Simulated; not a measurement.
# Si2Mn2Ca2La3Mg3Mo3, PBE: a self-consistent calculation at fixed positions

Program: an electronic-structure code (development build), plane waves with its own PAW datasets. The cell is a stack of two films. It was generated, and needn't be a real material.

## Input

Lengths are in Å, energies in eV and positions fractional. Keys for the starting density, mixing and convergence are left out.

```yaml
crystal:
  lattice:
    - [7.042726, 0.002534, 0.004589]
    - [-0.001517, -4.224077, -0.000323]
    - [0.007131, 0.000837, 10.964678]
  atoms:
    - { symbol: Si, position: [0.394156, 0.344468, 0.26793] }
    - { symbol: Si, position: [0.964025, 0.85079, 0.091405] }
    - { symbol: Mn, position: [0.182845, 0.337909, 0.083752] }
    - { symbol: Mn, position: [0.185192, 0.849351, 0.266669] }
    - { symbol: Ca, position: [0.846461, 0.348191, 0.271755] }
    - { symbol: Ca, position: [0.519669, 0.845773, 0.087715] }
    - { symbol: La, position: [0.769998, 0.297217, 0.892058] }
    - { symbol: La, position: [0.123694, 0.289903, 0.647678] }
    - { symbol: La, position: [0.634181, 0.295227, 0.557788] }
    - { symbol: Mg, position: [0.092339, 0.806806, 0.894206] }
    - { symbol: Mg, position: [0.946304, 0.800853, 0.449314] }
    - { symbol: Mg, position: [0.450738, 0.788792, 0.752121] }
    - { symbol: Mo, position: [0.34262, 0.297673, 0.894232] }
    - { symbol: Mo, position: [0.33919, 0.789321, 0.503965] }
    - { symbol: Mo, position: [0.840884, 0.812463, 0.707685] }
kpoints:
  mp_grid: { grid: [3, 4, 2], shift: [0.0, 0.5, 0.5] }
magnetization:
  spin_polarized: false
scf:
  occupations: { method: fermi_dirac }
  lower_state_search: "off"
hamiltonian:
  pseudopotentials: { kind: paw }
  xc: pbe
basis:
  ecutwfc: 420
```

## Result

- Free energy: -52085.7463 eV per cell, -3472.3831 eV per atom (its zero depends on the PAW datasets)
- Energy extrapolated to zero smearing: -52085.4448 eV per cell
- Valence electrons: 163
- k-points at the start of the run: 12
- Spin: not polarised

Electrons near each atom are the smooth valence density's integral over a sphere (radii in Å: Si 1.40, Mn 1.40, Ca 1.40, La 1.40, Mg 1.40, Mo 1.40). The spheres may overlap, only waves up to 11 Å⁻¹ are summed, and the values aren't ionic charges.

| Atom | Electrons |
|---|---|
| Si 1 | 3.18 |
| Si 2 | 3.42 |
| Mn 3 | 14.57 |
| Mn 4 | 14.42 |
| Ca 5 | 8.52 |
| Ca 6 | 8.53 |
| La 7 | 8.41 |
| La 8 | 8.46 |
| La 9 | 8.43 |
| Mg 10 | 9.41 |
| Mg 11 | 9.18 |
| Mg 12 | 9.28 |
| Mo 13 | 12.74 |
| Mo 14 | 12.50 |
| Mo 15 | 12.79 |

Long-wave Fourier components of the smooth valence density, as its integral over the cell times exp(-iG·r), in electrons:

| h k l | d, Å | Re | Im |
|---|---|---|---|
| 0 0 1 | 10.965 | 5.08 | 10.4 |
| 1 0 0 | 7.043 | 10.6 | -24.6 |
| 1 0 1 | 5.929 | -13.2 | -20.5 |
| 1 0 -1 | 5.922 | 11.1 | -2.84 |
| 0 0 2 | 5.482 | -2.11 | -2.15 |
| 1 0 2 | 4.329 | -7.03 | -2.85 |
| 1 0 -2 | 4.323 | -7.59 | -10.7 |
| 0 1 0 | 4.224 | 6.37 | 14.2 |
| 0 1 -1 | 3.942 | -4.14 | -19.3 |
| 0 1 1 | 3.942 | -7.73 | -18.4 |
| 0 0 3 | 3.655 | -8.30 | 6.10 |
| 1 -1 0 | 3.624 | -3.18 | -5.51 |
| 1 1 0 | 3.621 | 5.18 | 1.36 |
| 2 0 0 | 3.521 | -10.9 | 7.64 |

This state isn't known to be the ground state.
